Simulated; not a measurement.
# Cl4Bi2Ag2S2, LDA: a self-consistent calculation at fixed positions

Program: an electronic-structure code (development build), plane waves with its own PAW datasets. The cell is disordered. It was generated, and needn't be a real material.

## Input

Lengths are in Å, energies in eV and positions fractional. Keys for the starting density, mixing and convergence are left out.

```yaml
crystal:
  lattice:
    - [6.163118, 0.591527, 0.734321]
    - [0.699944, 6.739695, 0.107525]
    - [0.159119, 0.085746, 5.967876]
  atoms:
    - { symbol: Cl, position: [0.381336, 0.786085, 0.093373] }
    - { symbol: Cl, position: [0.118328, 0.040096, 0.855959] }
    - { symbol: Cl, position: [0.533461, 0.55594, 0.52252] }
    - { symbol: Cl, position: [0.88939, 0.154444, 0.516459] }
    - { symbol: Bi, position: [0.840561, 0.737056, 0.760302] }
    - { symbol: Bi, position: [0.755217, 0.350736, 0.090734] }
    - { symbol: Ag, position: [0.479186, 0.011497, 0.469921] }
    - { symbol: Ag, position: [0.264601, 0.420052, 0.927078] }
    - { symbol: S, position: [0.92682, 0.859717, 0.214635] }
    - { symbol: S, position: [0.182677, 0.411557, 0.434571] }
kpoints:
  mp_grid: { grid: [3, 3, 3], shift: [0.5, 0.5, 0.0] }
magnetization:
  spin_polarized: false
scf:
  occupations: { method: fermi_dirac }
  lower_state_search: "off"
hamiltonian:
  pseudopotentials: { kind: paw }
  xc: lda
basis:
  ecutwfc: 420
```

## Result

- Free energy: -45000.4773 eV per cell, -4500.0477 eV per atom (its zero depends on the PAW datasets)
- Energy extrapolated to zero smearing: -45000.3695 eV per cell
- Valence electrons: 108
- k-points at the start of the run: 14
- Spin: not polarised

Electrons near each atom are the smooth valence density's integral over a sphere (radii in Å: Cl 1.28, Bi 1.40, Ag 1.40, S 1.32). The spheres may overlap, only waves up to 11 Å⁻¹ are summed, and the values aren't ionic charges.

| Atom | Electrons |
|---|---|
| Cl 1 | 6.07 |
| Cl 2 | 6.12 |
| Cl 3 | 6.08 |
| Cl 4 | 6.08 |
| Bi 5 | 12.57 |
| Bi 6 | 12.54 |
| Ag 7 | 17.77 |
| Ag 8 | 17.79 |
| S 9 | 4.97 |
| S 10 | 4.91 |

Long-wave Fourier components of the smooth valence density, as its integral over the cell times exp(-iG·r), in electrons:

| h k l | d, Å | Re | Im |
|---|---|---|---|
| 0 1 0 | 6.642 | -2.59 | -4.35 |
| 1 0 0 | 6.049 | -6.17 | -1.63 |
| 0 0 1 | 5.907 | 3.18 | 5.96 |
| 1 1 0 | 4.984 | -11.0 | 5.27 |
| 1 0 1 | 4.562 | 18.0 | 0.58 |
| 0 1 1 | 4.423 | -29.1 | -8.36 |
| 0 1 -1 | 4.405 | -17.2 | 1.04 |
| 1 -1 0 | 4.091 | 1.91 | 5.65 |
| 1 1 1 | 4.057 | 4.96 | -5.87 |
| 1 0 -1 | 3.955 | 9.67 | -15.4 |
| 1 1 -1 | 3.602 | 20.6 | 14.9 |
| 1 -1 1 | 3.521 | 9.98 | 20.9 |
| 0 2 0 | 3.321 | 11.7 | 15.4 |
| 1 -1 -1 | 3.225 | 11.0 | -16.6 |

This state isn't known to be the ground state.
